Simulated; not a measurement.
# HgIn4S8, PBE: a self-consistent calculation at fixed positions

Program: an electronic-structure code (development build), plane waves with its own PAW datasets. The cell is a crystal's, with a point defect. It was generated, and needn't be a real material.

## Input

Lengths are in Å, energies in eV and positions fractional. Keys for the starting density, mixing and convergence are left out.

```yaml
crystal:
  lattice:
    - [-0.036206, 5.485186, 5.546808]
    - [5.476567, -0.035315, 5.545917]
    - [5.490673, 5.498401, -0.049421]
  atoms:
    - { symbol: Hg, position: [0.006553, 0.005827, 0.00064] }
    - { symbol: In, position: [0.630391, 0.617854, 0.624305] }
    - { symbol: In, position: [0.121271, 0.628735, 0.62755] }
    - { symbol: In, position: [0.609921, 0.629265, 0.13275] }
    - { symbol: In, position: [0.607541, 0.124635, 0.629188] }
    - { symbol: S, position: [0.397834, 0.390017, 0.380088] }
    - { symbol: S, position: [0.426427, 0.866231, 0.853579] }
    - { symbol: S, position: [0.397921, 0.398715, 0.820472] }
    - { symbol: S, position: [0.865653, 0.403096, 0.857312] }
    - { symbol: S, position: [0.840806, 0.401019, 0.397834] }
    - { symbol: S, position: [0.853392, 0.853436, 0.879399] }
    - { symbol: S, position: [0.392943, 0.840253, 0.373287] }
    - { symbol: S, position: [0.860568, 0.854876, 0.422274] }
kpoints:
  mp_grid: { grid: [3, 3, 3], shift: [0.0, 0.5, 0.0] }
magnetization:
  spin_polarized: false
scf:
  occupations: { method: fermi_dirac }
  lower_state_search: "off"
hamiltonian:
  pseudopotentials: { kind: paw }
  xc: pbe
basis:
  ecutwfc: 420
```

## Result

- Free energy: -43424.5809 eV per cell, -3340.3524 eV per atom (its zero depends on the PAW datasets)
- Energy extrapolated to zero smearing: -43424.3835 eV per cell
- Valence electrons: 120
- k-points at the start of the run: 14
- Spin: not polarised

Electrons near each atom are the smooth valence density's integral over a sphere (radii in Å: Hg 1.40, In 1.40, S 1.32). The spheres may overlap, only waves up to 11 Å⁻¹ are summed, and the values aren't ionic charges.

| Atom | Electrons |
|---|---|
| Hg 1 | 18.46 |
| In 2 | 11.52 |
| In 3 | 11.38 |
| In 4 | 11.46 |
| In 5 | 11.44 |
| S 6 | 5.24 |
| S 7 | 5.35 |
| S 8 | 5.24 |
| S 9 | 5.29 |
| S 10 | 5.18 |
| S 11 | 5.25 |
| S 12 | 5.21 |
| S 13 | 5.29 |

Long-wave Fourier components of the smooth valence density, as its integral over the cell times exp(-iG·r), in electrons:

| h k l | d, Å | Re | Im |
|---|---|---|---|
| 0 0 1 | 6.411 | -1.85 | 19.1 |
| 1 0 0 | 6.391 | -3.32 | 18.2 |
| 0 1 0 | 6.390 | -1.98 | 19.1 |
| 1 1 1 | 6.336 | -0.41 | -20.4 |
| 1 1 0 | 5.571 | 15.8 | -1.75 |
| 1 0 1 | 5.509 | 16.4 | -0.61 |
| 0 1 1 | 5.502 | 19.7 | -0.79 |
| 0 1 -1 | 3.934 | 15.9 | -0.14 |
| 1 0 -1 | 3.932 | 16.2 | -1.14 |
| 1 -1 0 | 3.901 | 15.7 | -1.04 |
| 2 1 1 | 3.900 | 15.5 | 2.27 |
| 1 2 1 | 3.897 | 15.4 | -5.57 |
| 1 1 2 | 3.885 | 15.4 | -0.68 |
| 1 1 -1 | 3.367 | 25.8 | -10.3 |

This state isn't known to be the ground state.
